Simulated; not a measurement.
# ClPt3, PBE: a self-consistent calculation at fixed positions

Program: an electronic-structure code (development build), plane waves with its own PAW datasets. The cell is a crystal's, with a point defect. It was generated, and needn't be a real material.

## Input

Lengths are in Å, energies in eV and positions fractional. Keys for the starting density, mixing and convergence are left out.

```yaml
crystal:
  lattice:
    - [4.297571, -0.039855, 0.016375]
    - [-0.039855, 4.243224, -0.152893]
    - [0.016375, -0.152893, 4.215092]
  atoms:
    - { symbol: Cl, position: [0.037692, 0.07029, 0.063312] }
    - { symbol: Pt, position: [0.926478, 0.449106, 0.503904] }
    - { symbol: Pt, position: [0.439284, 0.929087, 0.485367] }
    - { symbol: Pt, position: [0.472046, 0.564912, 0.024265] }
kpoints:
  mp_grid: { grid: [4, 4, 4], shift: [0.0, 0.5, 0.5] }
magnetization:
  spin_polarized: false
scf:
  occupations: { method: fermi_dirac }
  lower_state_search: "off"
hamiltonian:
  pseudopotentials: { kind: paw }
  xc: pbe
basis:
  ecutwfc: 420
```

## Result

- Free energy: -38645.0397 eV per cell, -9661.2599 eV per atom (its zero depends on the PAW datasets)
- Energy extrapolated to zero smearing: -38644.9328 eV per cell
- Valence electrons: 61
- k-points at the start of the run: 32
- Spin: not polarised

Electrons near each atom are the smooth valence density's integral over a sphere (radii in Å: Cl 1.28, Pt 1.40). The spheres may overlap, only waves up to 11 Å⁻¹ are summed, and the values aren't ionic charges.

| Atom | Electrons |
|---|---|
| Cl 1 | 6.16 |
| Pt 2 | 16.69 |
| Pt 3 | 16.82 |
| Pt 4 | 16.80 |

Long-wave Fourier components of the smooth valence density, as its integral over the cell times exp(-iG·r), in electrons:

| h k l | d, Å | Re | Im |
|---|---|---|---|
| 1 0 0 | 4.297 | -9.33 | -2.47 |
| 0 1 0 | 4.234 | -8.92 | 5.06 |
| 0 0 1 | 4.207 | -9.35 | -4.88 |
| 0 1 -1 | 3.098 | -7.18 | 2.53 |
| 1 -1 0 | 3.044 | -9.23 | 5.95 |
| 1 0 1 | 3.016 | -8.23 | -1.90 |
| 1 0 -1 | 2.996 | -6.06 | -4.92 |
| 1 1 0 | 2.989 | -1.76 | -20.1 |
| 0 1 1 | 2.882 | -5.59 | 0.86 |
| 1 -1 1 | 2.535 | 28.6 | 4.60 |
| 1 1 -1 | 2.491 | 23.8 | 10.8 |
| 1 -1 -1 | 2.402 | 24.9 | 7.06 |
| 1 1 1 | 2.385 | 20.0 | 7.29 |
| 2 0 0 | 2.148 | 17.7 | 12.4 |

This state isn't known to be the ground state.
